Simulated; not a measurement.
# S2O7Zn2, a composed functional: a self-consistent calculation at fixed positions

Program: an electronic-structure code (development build), plane waves with its own PAW datasets. The cell is a crystal's, with a point defect. It was generated, and needn't be a real material.

## Input

Lengths are in Å, energies in eV and positions fractional. Keys for the starting density, mixing and convergence are left out.

```yaml
crystal:
  lattice:
    - [-3.530382, -0.025002, 3.447696]
    - [3.401848, 0.164552, 3.319161]
    - [0.189554, 7.354127, 0.13955]
  atoms:
    - { symbol: S, position: [0.016617, 0.020872, 0.99255] }
    - { symbol: S, position: [0.530879, 0.475407, 0.488835] }
    - { symbol: O, position: [0.985688, 0.754351, 0.87794] }
    - { symbol: O, position: [0.510328, 0.266807, 0.368949] }
    - { symbol: O, position: [0.244979, 0.515549, 0.600236] }
    - { symbol: O, position: [0.747072, 0.018054, 0.13714] }
    - { symbol: O, position: [0.259288, 0.018117, 0.121022] }
    - { symbol: O, position: [0.014063, 0.254833, 0.891704] }
    - { symbol: O, position: [0.485224, 0.700131, 0.382734] }
    - { symbol: Zn, position: [0.003476, 0.500892, 0.743756] }
    - { symbol: Zn, position: [0.501587, 0.98734, 0.254681] }
kpoints:
  mp_grid: { grid: [4, 4, 3], shift: [0.0, 0.5, 0.0] }
magnetization:
  spin_polarized: false
scf:
  occupations: { method: fermi_dirac }
  lower_state_search: "off"
hamiltonian:
  pseudopotentials: { kind: paw }
  xc: { exchange: r2scan, correlation: pbesol }
basis:
  ecutwfc: 500
```

## Result

- Free energy: -12448.9835 eV per cell, -1131.7258 eV per atom (its zero depends on the PAW datasets)
- Energy extrapolated to zero smearing: -12448.9835 eV per cell
- Valence electrons: 78
- k-points at the start of the run: 24
- Spin: not polarised

Electrons near each atom are the smooth valence density's integral over a sphere (radii in Å: S 1.32, O 0.95, Zn 1.40). The spheres may overlap, only waves up to 11 Å⁻¹ are summed, and the values aren't ionic charges.

| Atom | Electrons |
|---|---|
| S 1 | 9.70 |
| S 2 | 9.79 |
| O 3 | 6.06 |
| O 4 | 6.36 |
| O 5 | 6.03 |
| O 6 | 6.08 |
| O 7 | 6.20 |
| O 8 | 6.53 |
| O 9 | 6.51 |
| Zn 10 | 14.71 |
| Zn 11 | 16.52 |

Long-wave Fourier components of the smooth valence density, as its integral over the cell times exp(-iG·r), in electrons:

| h k l | d, Å | Re | Im |
|---|---|---|---|
| 0 0 1 | 7.341 | 2.81 | -5.63 |
| 1 0 0 | 4.933 | -0.37 | -5.29 |
| 0 1 0 | 4.744 | 2.89 | -1.12 |
| 1 0 -1 | 4.111 | 17.6 | -31.0 |
| 0 1 1 | 4.110 | 18.6 | -29.5 |
| 1 0 1 | 4.078 | 25.0 | 36.8 |
| 0 1 -1 | 3.870 | 20.5 | 25.8 |
| 0 0 2 | 3.671 | -9.86 | 5.39 |
| 1 -1 0 | 3.461 | -11.3 | 4.76 |
| 1 1 0 | 3.380 | -10.5 | 4.06 |
| 1 -1 -1 | 3.198 | 2.55 | -2.62 |
| 1 1 1 | 3.119 | -5.68 | -6.52 |
| 1 -1 1 | 3.067 | -1.17 | -3.38 |
| 1 1 -1 | 3.023 | 0.25 | -2.48 |

This state isn't known to be the ground state.
